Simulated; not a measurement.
# Co2O6Y2, LDA: a self-consistent calculation at fixed positions

Program: an electronic-structure code (development build), plane waves with its own PAW datasets. The cell is a known structure type with other elements put in, at an estimated volume. It was generated, and needn't be a real material.

## Input

Lengths are in Å, energies in eV and positions fractional. Keys for the starting density, mixing and convergence are left out.

```yaml
crystal:
  lattice:
    - [0.0, 3.96037582, 3.96037582]
    - [3.96037582, 0.0, 3.96037582]
    - [3.96037582, 3.96037582, 0.0]
  atoms:
    - { symbol: Co, position: [0.0, 0.0, 0.0], spin: 4.0 }
    - { symbol: Co, position: [0.5, 0.5, 0.5], spin: -4.0 }
    - { symbol: O, position: [0.75, 0.25, 0.25] }
    - { symbol: O, position: [0.25, 0.75, 0.75] }
    - { symbol: O, position: [0.25, 0.75, 0.25] }
    - { symbol: O, position: [0.75, 0.25, 0.75] }
    - { symbol: O, position: [0.25, 0.25, 0.75] }
    - { symbol: O, position: [0.75, 0.75, 0.25] }
    - { symbol: "Y", position: [0.25, 0.25, 0.25] }
    - { symbol: "Y", position: [0.75, 0.75, 0.75] }
kpoints:
  mp_grid: { grid: [4, 4, 4], shift: [0.0, 0.0, 0.0] }
magnetization:
  spin_polarized: true
scf:
  occupations: { method: fermi_dirac }
hamiltonian:
  pseudopotentials: { kind: paw }
  xc: lda
basis:
  ecutwfc: 420
```

## Result

- Free energy: -20951.8797 eV per cell, -2095.1880 eV per atom (its zero depends on the PAW datasets)
- Energy extrapolated to zero smearing: -20951.7403 eV per cell
- Valence electrons: 92
- k-points at the start of the run: 8
- Spin: collinear
- Total spin moment of the cell: about -3.4 μB

Electrons near each atom are the smooth valence density's integral over a sphere (radii in Å: Co 1.39, O 0.95, Y 1.40). The spheres may overlap, only waves up to 11 Å⁻¹ are summed, and the values aren't ionic charges. The spin moments are the program's own, from other spheres that don't overlap.

| Atom | Electrons | Spin moment, μB |
|---|---|---|
| Co 1 | 17.21 | -1.45 |
| Co 2 | 17.21 | -1.45 |
| O 3 | 5.57 | -0.05 |
| O 4 | 5.57 | -0.05 |
| O 5 | 5.57 | -0.05 |
| O 6 | 5.57 | -0.05 |
| O 7 | 5.57 | -0.05 |
| O 8 | 5.57 | -0.05 |
| Y 9 | 8.49 | 0.00 |
| Y 10 | 8.49 | 0.00 |

Long-wave Fourier components of the smooth valence density, as its integral over the cell times exp(-iG·r), in electrons:

| h k l | d, Å | Re | Im |
|---|---|---|---|
| 0 1 1 | 3.960 | 24.7 | 0.00 |
| 1 0 1 | 3.960 | 24.7 | 0.00 |
| 1 1 0 | 3.960 | 24.7 | 0.00 |
| 1 -1 0 | 2.800 | 24.9 | 0.00 |
| 0 1 -1 | 2.800 | 24.9 | 0.00 |
| 1 0 -1 | 2.800 | 24.9 | 0.00 |
| 1 2 1 | 2.800 | 24.9 | 0.00 |
| 2 1 1 | 2.800 | 24.9 | 0.00 |
| 1 1 2 | 2.800 | 24.9 | 0.00 |
| 0 2 0 | 2.287 | -7.17 | 0.00 |
| 2 0 0 | 2.287 | -7.17 | 0.00 |
| 0 0 2 | 2.287 | -7.17 | 0.00 |
| 2 2 2 | 2.287 | -7.17 | 0.00 |
| 0 2 2 | 1.980 | 41.9 | 0.00 |

This state isn't known to be the ground state.
